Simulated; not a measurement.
# O, RPBE: a self-consistent calculation at fixed positions

Program: an electronic-structure code (development build), plane waves with its own PAW datasets. The system is an isolated atom, molecule or cluster in a periodic box.

## Input

Lengths are in Å, energies in eV and positions fractional. Keys for the starting density, mixing and convergence are left out.

```yaml
crystal:
  lattice:
    - [8.730004, 0.0, 0.0]
    - [0.0, 8.810365, 0.0]
    - [0.0, 0.0, 8.971221]
  atoms:
    - { symbol: O, position: [0.5, 0.5, 0.5], spin: 2.0 }
kpoints:
  mp_grid: { grid: [1, 1, 1], shift: [0.0, 0.0, 0.0] }
magnetization:
  spin_polarized: true
scf:
  occupations: { method: fermi_dirac, width: 0.0326 }
hamiltonian:
  pseudopotentials: { kind: paw }
  xc: rpbe
basis:
  ecutwfc: 420
```

## Result

- Free energy: -564.0461 eV per cell, -564.0461 eV per atom (its zero depends on the PAW datasets)
- Energy extrapolated to zero smearing: -564.0461 eV per cell
- Valence electrons: 6
- k-points at the start of the run: 1 (the crystal's symmetry wasn't imposed)
- Spin: collinear
- Total spin moment of the cell: about 2.0 μB

Electrons near each atom are the smooth valence density's integral over a sphere (radii in Å: O 0.95). The spheres may overlap, only waves up to 11 Å⁻¹ are summed, and the values aren't ionic charges. The spin moments are the program's own, from other spheres that don't overlap.

| Atom | Electrons | Spin moment, μB |
|---|---|---|
| O 1 | 5.02 | 2.00 |

Long-wave Fourier components of the smooth valence density, as its integral over the cell times exp(-iG·r), in electrons:

| h k l | d, Å | Re | Im |
|---|---|---|---|
| 0 0 1 | 8.971 | -5.72 | 0.00 |
| 0 1 0 | 8.810 | -5.74 | 0.00 |
| 1 0 0 | 8.730 | -5.74 | 0.00 |
| 0 1 1 | 6.286 | 5.45 | 0.00 |
| 0 1 -1 | 6.286 | 5.52 | 0.00 |
| 1 0 1 | 6.257 | 5.44 | 0.00 |
| 1 0 -1 | 6.257 | 5.52 | 0.00 |
| 1 1 0 | 6.201 | 5.48 | 0.00 |
| 1 -1 0 | 6.201 | 5.52 | 0.00 |
| 1 1 1 | 5.101 | -5.17 | 0.00 |
| 1 1 -1 | 5.101 | -5.31 | 0.00 |
| 1 -1 1 | 5.101 | -5.27 | 0.00 |
| 1 -1 -1 | 5.101 | -5.27 | 0.00 |
| 0 0 2 | 4.486 | 4.99 | 0.00 |

This state isn't known to be the ground state.
